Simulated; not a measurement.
# La2Ru4, PBE: a self-consistent calculation at fixed positions

Program: an electronic-structure code (development build), plane waves with its own PAW datasets. The cell is a known structure type with other elements put in, at an estimated volume. It was generated, and needn't be a real material.

## Input

Lengths are in Å, energies in eV and positions fractional. Keys for the starting density, mixing and convergence are left out.

```yaml
crystal:
  lattice:
    - [0.0, 3.837181, 3.837181]
    - [3.837181, 0.0, 3.837181]
    - [3.837181, 3.837181, 0.0]
  atoms:
    - { symbol: La, position: [0.0, 0.0, 0.0] }
    - { symbol: La, position: [0.25, 0.25, 0.25] }
    - { symbol: Ru, position: [0.625, 0.625, 0.625] }
    - { symbol: Ru, position: [0.125, 0.625, 0.625] }
    - { symbol: Ru, position: [0.625, 0.625, 0.125] }
    - { symbol: Ru, position: [0.625, 0.125, 0.625] }
kpoints:
  mp_grid: { grid: [4, 4, 4], shift: [0.0, 0.0, 0.0] }
magnetization:
  spin_polarized: false
scf:
  occupations: { method: fermi_dirac }
  lower_state_search: "off"
hamiltonian:
  pseudopotentials: { kind: paw }
  xc: pbe
basis:
  ecutwfc: 420
```

## Result

- Free energy: -36015.5127 eV per cell, -6002.5854 eV per atom (its zero depends on the PAW datasets)
- Energy extrapolated to zero smearing: -36015.3586 eV per cell
- Valence electrons: 86
- k-points at the start of the run: 8
- Spin: not polarised

Electrons near each atom are the smooth valence density's integral over a sphere (radii in Å: La 1.40, Ru 1.40). The spheres may overlap, only waves up to 11 Å⁻¹ are summed, and the values aren't ionic charges.

| Atom | Electrons |
|---|---|
| La 1 | 8.42 |
| La 2 | 8.42 |
| Ru 3 | 15.20 |
| Ru 4 | 15.20 |
| Ru 5 | 15.20 |
| Ru 6 | 15.20 |

Long-wave Fourier components of the smooth valence density, as its integral over the cell times exp(-iG·r), in electrons:

| h k l | d, Å | Re | Im |
|---|---|---|---|
| 0 1 0 | 4.431 | -11.1 | 11.1 |
| 1 0 0 | 4.431 | -11.1 | 11.1 |
| 1 1 1 | 4.431 | -11.1 | -11.1 |
| 0 0 1 | 4.431 | -11.1 | 11.1 |
| 0 1 -1 | 2.713 | 6.47 | 0.00 |
| 1 0 -1 | 2.713 | 6.47 | 0.00 |
| 1 1 2 | 2.713 | 6.47 | 0.00 |
| 1 2 1 | 2.713 | 6.47 | 0.00 |
| 1 -1 0 | 2.713 | 6.47 | 0.00 |
| 2 1 1 | 2.713 | 6.47 | 0.00 |
| 0 1 2 | 2.314 | 12.5 | 12.5 |
| 0 2 1 | 2.314 | 12.5 | 12.5 |
| 1 0 2 | 2.314 | 12.5 | 12.5 |
| 1 1 -1 | 2.314 | 12.5 | -12.5 |

This state isn't known to be the ground state.
